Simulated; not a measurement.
# B2Ag, PBEsol: a self-consistent calculation at fixed positions

Program: an electronic-structure code (development build), plane waves with its own PAW datasets. The cell is strained, with displaced atoms. It was generated, and needn't be a real material.

## Input

Lengths are in Å, energies in eV and positions fractional. Keys for the starting density, mixing and convergence are left out.

```yaml
crystal:
  lattice:
    - [2.955234, -0.01963, -0.043397]
    - [-1.494617, 2.576574, 0.018226]
    - [-0.046869, -0.004331, 3.229296]
  atoms:
    - { symbol: B, position: [0.330902, 0.677478, 0.503853] }
    - { symbol: B, position: [0.672467, 0.326948, 0.504123] }
    - { symbol: Ag, position: [0.0061, 0.003431, 0.997073] }
kpoints:
  mp_grid: { grid: [7, 7, 6], shift: [0.0, 0.5, 0.5] }
magnetization:
  spin_polarized: false
scf:
  occupations: { method: fermi_dirac, width: 0.1229 }
  lower_state_search: "off"
hamiltonian:
  pseudopotentials: { kind: paw }
  xc: pbesol
basis:
  ecutwfc: 420
```

## Result

- Free energy: -7824.7830 eV per cell, -2608.2610 eV per atom (its zero depends on the PAW datasets)
- Energy extrapolated to zero smearing: -7824.7560 eV per cell
- Valence electrons: 25
- k-points at the start of the run: 147
- Spin: not polarised

Electrons near each atom are the smooth valence density's integral over a sphere (radii in Å: B 1.15, Ag 1.40). The spheres may overlap, only waves up to 11 Å⁻¹ are summed, and the values aren't ionic charges.

| Atom | Electrons |
|---|---|
| B 1 | 3.58 |
| B 2 | 3.58 |
| Ag 3 | 18.72 |

Long-wave Fourier components of the smooth valence density, as its integral over the cell times exp(-iG·r), in electrons:

| h k l | d, Å | Re | Im |
|---|---|---|---|
| 0 0 1 | 3.228 | 9.95 | 0.32 |
| 1 -1 0 | 2.575 | 9.83 | -0.19 |
| 0 1 0 | 2.567 | 10.1 | -0.23 |
| 1 0 0 | 2.546 | 9.99 | -0.41 |
| 1 -1 -1 | 2.037 | 9.28 | -0.28 |
| 1 0 -1 | 2.025 | 9.02 | -0.48 |
| 0 1 -1 | 2.012 | 8.91 | -0.33 |
| 0 1 1 | 2.006 | 8.88 | -0.04 |
| 1 -1 1 | 1.990 | 8.96 | 0.00 |
| 1 0 1 | 1.974 | 8.69 | -0.18 |
| 0 0 2 | 1.614 | 6.44 | 0.19 |
| 1 -2 0 | 1.489 | 4.93 | 0.02 |
| 2 -1 0 | 1.477 | 4.84 | -0.27 |
| 1 1 0 | 1.472 | 4.68 | -0.28 |

This state isn't known to be the ground state.
